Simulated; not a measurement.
# LaHo, a composed functional: a self-consistent calculation at fixed positions

Program: an electronic-structure code (development build), plane waves with its own PAW datasets. The cell is a known structure type with other elements put in, at an estimated volume. It was generated, and needn't be a real material.

## Input

Lengths are in Å, energies in eV and positions fractional. Keys for the starting density, mixing and convergence are left out.

```yaml
crystal:
  lattice:
    - [0.0, 3.1363712, 3.1363712]
    - [3.1363712, 0.0, 3.1363712]
    - [3.1363712, 3.1363712, 0.0]
  atoms:
    - { symbol: La, position: [0.0, 0.0, 0.0] }
    - { symbol: Ho, position: [0.5, 0.5, 0.5] }
kpoints:
  mp_grid: { grid: [5, 5, 5], shift: [0.0, 0.0, 0.0] }
magnetization:
  spin_polarized: false
scf:
  occupations: { method: cold, width: 0.032 }
hamiltonian:
  pseudopotentials: { kind: paw }
  xc: { exchange: r2scan, correlation: pbesol }
basis:
  ecutwfc: 500
```

## Result

- Free energy: -17612.5395 eV per cell, -8806.2698 eV per atom (its zero depends on the PAW datasets)
- Energy extrapolated to zero smearing: -17612.5398 eV per cell
- Valence electrons: 32
- k-points at the start of the run: 63 (the crystal's symmetry wasn't imposed)
- Spin: not polarised

Electrons near each atom are the smooth valence density's integral over a sphere (radii in Å: La 1.40, Ho 1.40). The spheres may overlap, only waves up to 11 Å⁻¹ are summed, and the values aren't ionic charges.

| Atom | Electrons |
|---|---|
| La 1 | 8.42 |
| Ho 2 | 19.10 |

Long-wave Fourier components of the smooth valence density, as its integral over the cell times exp(-iG·r), in electrons:

| h k l | d, Å | Re | Im |
|---|---|---|---|
| 0 0 1 | 3.622 | -9.90 | 0.00 |
| 0 1 0 | 3.622 | -9.90 | 0.00 |
| 1 0 0 | 3.622 | -9.90 | 0.00 |
| 1 1 1 | 3.622 | -9.90 | 0.00 |
| 0 1 1 | 3.136 | 18.0 | 0.00 |
| 1 0 1 | 3.136 | 18.0 | 0.00 |
| 1 1 0 | 3.136 | 18.0 | 0.00 |
| 0 1 -1 | 2.218 | 12.6 | 0.00 |
| 1 0 -1 | 2.218 | 12.6 | 0.00 |
| 1 -1 0 | 2.218 | 12.6 | 0.00 |
| 1 1 2 | 2.218 | 12.6 | 0.00 |
| 1 2 1 | 2.218 | 12.6 | 0.00 |
| 2 1 1 | 2.218 | 12.6 | 0.00 |
| 1 -1 1 | 1.891 | -7.72 | 0.00 |

This state isn't known to be the ground state.
